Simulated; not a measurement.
# Tb2P2, PBE: a self-consistent calculation at fixed positions

Program: an electronic-structure code (development build), plane waves with its own PAW datasets. The cell is disordered. It was generated, and needn't be a real material.

## Input

Lengths are in Å, energies in eV and positions fractional. Keys for the starting density, mixing and convergence are left out.

```yaml
crystal:
  lattice:
    - [4.444194, 0.066784, -0.14576]
    - [-0.841255, 4.604439, 0.199155]
    - [0.653271, -0.766066, 4.595932]
  atoms:
    - { symbol: Tb, position: [0.165884, 0.727492, 0.604582] }
    - { symbol: Tb, position: [0.609926, 0.248333, 0.330943] }
    - { symbol: P, position: [0.614176, 0.663261, 0.956724] }
    - { symbol: P, position: [0.922608, 0.217708, 0.807654] }
kpoints:
  mp_grid: { grid: [4, 4, 4], shift: [0.5, 0.5, 0.0] }
magnetization:
  spin_polarized: false
scf:
  occupations: { method: fermi_dirac }
  lower_state_search: "off"
hamiltonian:
  pseudopotentials: { kind: paw }
  xc: pbe
basis:
  ecutwfc: 420
```

## Result

- Free energy: -21391.1479 eV per cell, -5347.7870 eV per atom (its zero depends on the PAW datasets)
- Energy extrapolated to zero smearing: -21390.4100 eV per cell
- Valence electrons: 48
- k-points at the start of the run: 32
- Spin: not polarised

Electrons near each atom are the smooth valence density's integral over a sphere (radii in Å: Tb 1.40, P 1.39). The spheres may overlap, only waves up to 11 Å⁻¹ are summed, and the values aren't ionic charges.

| Atom | Electrons |
|---|---|
| Tb 1 | 17.03 |
| Tb 2 | 16.99 |
| P 3 | 4.42 |
| P 4 | 4.55 |

Long-wave Fourier components of the smooth valence density, as its integral over the cell times exp(-iG·r), in electrons:

| h k l | d, Å | Re | Im |
|---|---|---|---|
| 0 0 1 | 4.640 | -14.7 | 0.19 |
| 0 1 0 | 4.582 | -3.01 | -0.57 |
| 1 0 0 | 4.370 | -3.46 | 0.30 |
| 0 1 -1 | 3.493 | 17.8 | -1.56 |
| 1 -1 0 | 3.437 | -18.5 | -11.6 |
| 1 0 1 | 3.321 | 11.1 | 20.1 |
| 0 1 1 | 3.069 | -15.8 | -3.66 |
| 1 0 -1 | 3.058 | -12.8 | -7.01 |
| 1 -1 1 | 3.003 | 6.81 | 8.90 |
| 1 1 0 | 2.945 | 17.1 | 13.0 |
| 1 -1 -1 | 2.571 | 17.3 | 7.61 |
| 1 1 -1 | 2.517 | -13.3 | -9.85 |
| 1 1 1 | 2.456 | -5.15 | -9.91 |
| 0 0 2 | 2.320 | -2.37 | -0.46 |

This state isn't known to be the ground state.
